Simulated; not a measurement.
# AuPbTb, PBE: a self-consistent calculation at fixed positions

Program: an electronic-structure code (development build), plane waves with its own PAW datasets. The cell is strained, with displaced atoms. It was generated, and needn't be a real material.

## Input

Lengths are in Å, energies in eV and positions fractional. Keys for the starting density, mixing and convergence are left out.

```yaml
crystal:
  lattice:
    - [0.000924, 3.409938, 3.41241]
    - [3.408915, -0.006751, 3.420085]
    - [3.405331, 3.414029, -0.003167]
  atoms:
    - { symbol: Au, position: [0.264465, 0.192234, 0.256563] }
    - { symbol: Pb, position: [0.003109, 0.060253, 0.925388] }
    - { symbol: Tb, position: [0.52231, 0.521046, 0.542028] }
kpoints:
  mp_grid: { grid: [5, 5, 5], shift: [0.0, 0.0, 0.0] }
magnetization:
  spin_polarized: true
scf:
  occupations: { method: fermi_dirac }
hamiltonian:
  pseudopotentials: { kind: paw }
  xc: pbe
basis:
  ecutwfc: 420
```

## Result

- Free energy: -35000.5079 eV per cell, -11666.8360 eV per atom (its zero depends on the PAW datasets)
- Energy extrapolated to zero smearing: -35000.4019 eV per cell
- Valence electrons: 52
- k-points at the start of the run: 63
- Spin: collinear
- Total spin moment of the cell: about 5.9 μB

Electrons near each atom are the smooth valence density's integral over a sphere (radii in Å: Au 1.40, Pb 1.40, Tb 1.40). The spheres may overlap, only waves up to 11 Å⁻¹ are summed, and the values aren't ionic charges. The spin moments are the program's own, from other spheres that don't overlap.

| Atom | Electrons | Spin moment, μB |
|---|---|---|
| Au 1 | 18.04 | 0.00 |
| Pb 2 | 12.21 | -0.01 |
| Tb 3 | 16.84 | 5.76 |

Long-wave Fourier components of the smooth valence density, as its integral over the cell times exp(-iG·r), in electrons:

| h k l | d, Å | Re | Im |
|---|---|---|---|
| 0 1 0 | 3.948 | 0.26 | -15.0 |
| 0 0 1 | 3.943 | -5.31 | -6.32 |
| 1 1 1 | 3.938 | -5.61 | 21.6 |
| 1 0 0 | 3.936 | -5.39 | -12.4 |
| 1 1 0 | 3.418 | 7.52 | -10.2 |
| 1 0 1 | 3.415 | 6.34 | 0.42 |
| 0 1 1 | 3.407 | 7.77 | -8.22 |
| 0 1 -1 | 2.420 | 21.7 | 0.66 |
| 1 2 1 | 2.414 | 20.6 | -2.48 |
| 1 -1 0 | 2.413 | 23.1 | -2.15 |
| 2 1 1 | 2.412 | 22.3 | -4.41 |
| 1 0 -1 | 2.411 | 23.7 | -1.94 |
| 1 1 2 | 2.411 | 20.6 | -2.20 |
| 1 2 0 | 2.063 | -8.58 | 5.87 |

This state isn't known to be the ground state. An open f shell has many self-consistent states, and a run often ends in a higher one.
